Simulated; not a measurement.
# FeSi2Se4, r2SCAN with spin-orbit coupling: a self-consistent calculation at fixed positions

Program: an electronic-structure code (development build), plane waves with its own PAW datasets. The cell is a known structure type with other elements put in, then strained and with its atoms displaced. It was generated, and needn't be a real material.

## Input

Lengths are in Å, energies in eV and positions fractional. Keys for the starting density, mixing and convergence are left out.

```yaml
crystal:
  lattice:
    - [3.786141, -0.002655, 0.01144]
    - [-1.89537, 3.257001, -0.006228]
    - [0.037746, -0.001935, 12.328209]
  atoms:
    - { symbol: Fe, position: [0.966722, 0.972151, 0.500852], spin: 4, spin_axis: [0.00306, -0.00016, 1.0] }
    - { symbol: Si, position: [0.347692, 0.671035, 0.206761] }
    - { symbol: Si, position: [0.652694, 0.319318, 0.791327] }
    - { symbol: Se, position: [0.338011, 0.660825, 0.869824] }
    - { symbol: Se, position: [0.676112, 0.329177, 0.135883] }
    - { symbol: Se, position: [0.349146, 0.686961, 0.39553] }
    - { symbol: Se, position: [0.667795, 0.353057, 0.601597] }
kpoints:
  mp_grid: { grid: [6, 6, 2], shift: [0.0, 0.5, 0.5] }
magnetization:
  noncollinear: true
  spin_orbit: true
scf:
  occupations: { method: fermi_dirac }
hamiltonian:
  pseudopotentials: { kind: paw_fr }
  xc: r2scan
basis:
  ecutwfc: 500
```

## Result

- Free energy: -27661.7196 eV per cell, -3951.6742 eV per atom (its zero depends on the PAW datasets)
- Energy extrapolated to zero smearing: -27661.6598 eV per cell
- Valence electrons: 88
- k-points at the start of the run: 72
- Spin: spinor wavefunctions
- Total spin moment of the cell: about (0.0, 0.0, 4.2) μB

Electrons near each atom are the smooth valence density's integral over a sphere (radii in Å: Fe 1.40, Si 1.40, Se 1.40). The spheres may overlap, only waves up to 11 Å⁻¹ are summed, and the values aren't ionic charges. The spin moments are the program's own, under a smooth weight round each atom that overlaps its neighbours', so an atom can show some of a neighbour's spin and they needn't add up to the total.

| Atom | Electrons | Spin moment (x, y, z), μB |
|---|---|---|
| Fe 1 | 15.49 | 0.01, 0.00, 3.04 |
| Si 2 | 3.50 | 0.00, 0.00, 0.14 |
| Si 3 | 3.41 | 0.00, 0.00, 0.11 |
| Se 4 | 15.19 | 0.00, 0.00, 0.07 |
| Se 5 | 15.25 | 0.00, 0.00, 0.08 |
| Se 6 | 15.26 | 0.00, 0.00, 0.11 |
| Se 7 | 15.27 | 0.00, 0.00, 0.11 |

Long-wave Fourier components of the smooth valence density, as its integral over the cell times exp(-iG·r), in electrons:

| h k l | d, Å | Re | Im |
|---|---|---|---|
| 0 0 1 | 12.328 | -17.7 | -0.51 |
| 0 0 2 | 6.164 | 14.6 | 0.03 |
| 0 0 3 | 4.109 | -26.9 | 1.52 |
| 1 -1 0 | 3.275 | -11.5 | 0.56 |
| 1 0 0 | 3.271 | -13.3 | 3.65 |
| 0 1 0 | 3.256 | -12.3 | 3.12 |
| 1 -1 1 | 3.170 | -11.8 | 3.35 |
| 1 0 1 | 3.166 | -8.19 | -2.76 |
| 1 -1 -1 | 3.161 | -11.0 | -1.02 |
| 1 0 -1 | 3.158 | -10.8 | -3.26 |
| 0 1 -1 | 3.148 | -9.74 | -1.44 |
| 0 1 1 | 3.147 | -11.3 | -4.64 |
| 0 0 4 | 3.082 | -28.1 | 0.64 |
| 1 -1 2 | 2.899 | -25.0 | 0.25 |

This state isn't known to be the ground state.
